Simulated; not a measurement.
# Y2Ru4Si4, LDA: a self-consistent calculation at fixed positions

Program: an electronic-structure code (development build), plane waves with its own PAW datasets. The cell is a slab in vacuum. It was generated, and needn't be a real material.

## Input

Lengths are in Å, energies in eV and positions fractional. Keys for the starting density, mixing and convergence are left out.

```yaml
crystal:
  lattice:
    - [4.160837, 0.0, 0.0]
    - [2.522959, 5.153797, 0.0]
    - [0.0, 0.0, 15.643701]
  atoms:
    - { symbol: "Y", position: [0.00812, 0.026858, 0.006322] }
    - { symbol: "Y", position: [0.923071, 0.30491, 0.287091] }
    - { symbol: Ru, position: [0.209248, 0.695478, 0.210692] }
    - { symbol: Ru, position: [0.130809, 0.028364, 0.445886] }
    - { symbol: Ru, position: [0.683827, 0.633164, 0.092761] }
    - { symbol: Ru, position: [0.637454, 0.86937, 0.331374] }
    - { symbol: Si, position: [0.377347, 0.363627, 0.121097] }
    - { symbol: Si, position: [0.246773, 0.670031, 0.362647] }
    - { symbol: Si, position: [0.582709, 0.944356, 0.176162] }
    - { symbol: Si, position: [0.454359, 0.264539, 0.428611] }
kpoints:
  mp_grid: { grid: [5, 4, 1], shift: [0.5, 0.5, 0.0] }
magnetization:
  spin_polarized: false
scf:
  occupations: { method: fermi_dirac }
  lower_state_search: "off"
hamiltonian:
  pseudopotentials: { kind: paw }
  xc: lda
basis:
  ecutwfc: 420
```

## Result

- Free energy: -32958.1819 eV per cell, -3295.8182 eV per atom (its zero depends on the PAW datasets)
- Energy extrapolated to zero smearing: -32958.0409 eV per cell
- Valence electrons: 102
- k-points at the start of the run: 10
- Spin: not polarised

Electrons near each atom are the smooth valence density's integral over a sphere (radii in Å: Y 1.40, Ru 1.40, Si 1.40). The spheres may overlap, only waves up to 11 Å⁻¹ are summed, and the values aren't ionic charges.

| Atom | Electrons |
|---|---|
| Y 1 | 8.70 |
| Y 2 | 8.93 |
| Ru 3 | 15.51 |
| Ru 4 | 15.27 |
| Ru 5 | 15.37 |
| Ru 6 | 15.43 |
| Si 7 | 3.77 |
| Si 8 | 4.11 |
| Si 9 | 4.18 |
| Si 10 | 3.58 |

Long-wave Fourier components of the smooth valence density, as its integral over the cell times exp(-iG·r), in electrons:

| h k l | d, Å | Re | Im |
|---|---|---|---|
| 0 0 1 | 15.644 | 1.10 | -64.2 |
| 0 0 2 | 7.822 | -2.71 | 4.57 |
| 0 0 3 | 5.215 | 5.88 | -14.7 |
| 0 1 0 | 5.154 | 13.0 | 19.6 |
| 0 1 1 | 4.895 | 1.83 | 8.23 |
| 0 1 -1 | 4.895 | -33.5 | 9.74 |
| 0 1 2 | 4.304 | 22.8 | 11.0 |
| 0 1 -2 | 4.304 | 4.04 | -31.6 |
| 1 1 0 | 3.965 | 6.08 | -16.8 |
| 0 0 4 | 3.911 | 1.44 | -1.46 |
| 1 1 1 | 3.844 | -3.09 | 1.82 |
| 1 1 -1 | 3.844 | 8.56 | 0.34 |
| 1 0 0 | 3.737 | 6.16 | -0.09 |
| 0 1 3 | 3.666 | 10.1 | -8.01 |

This state isn't known to be the ground state.
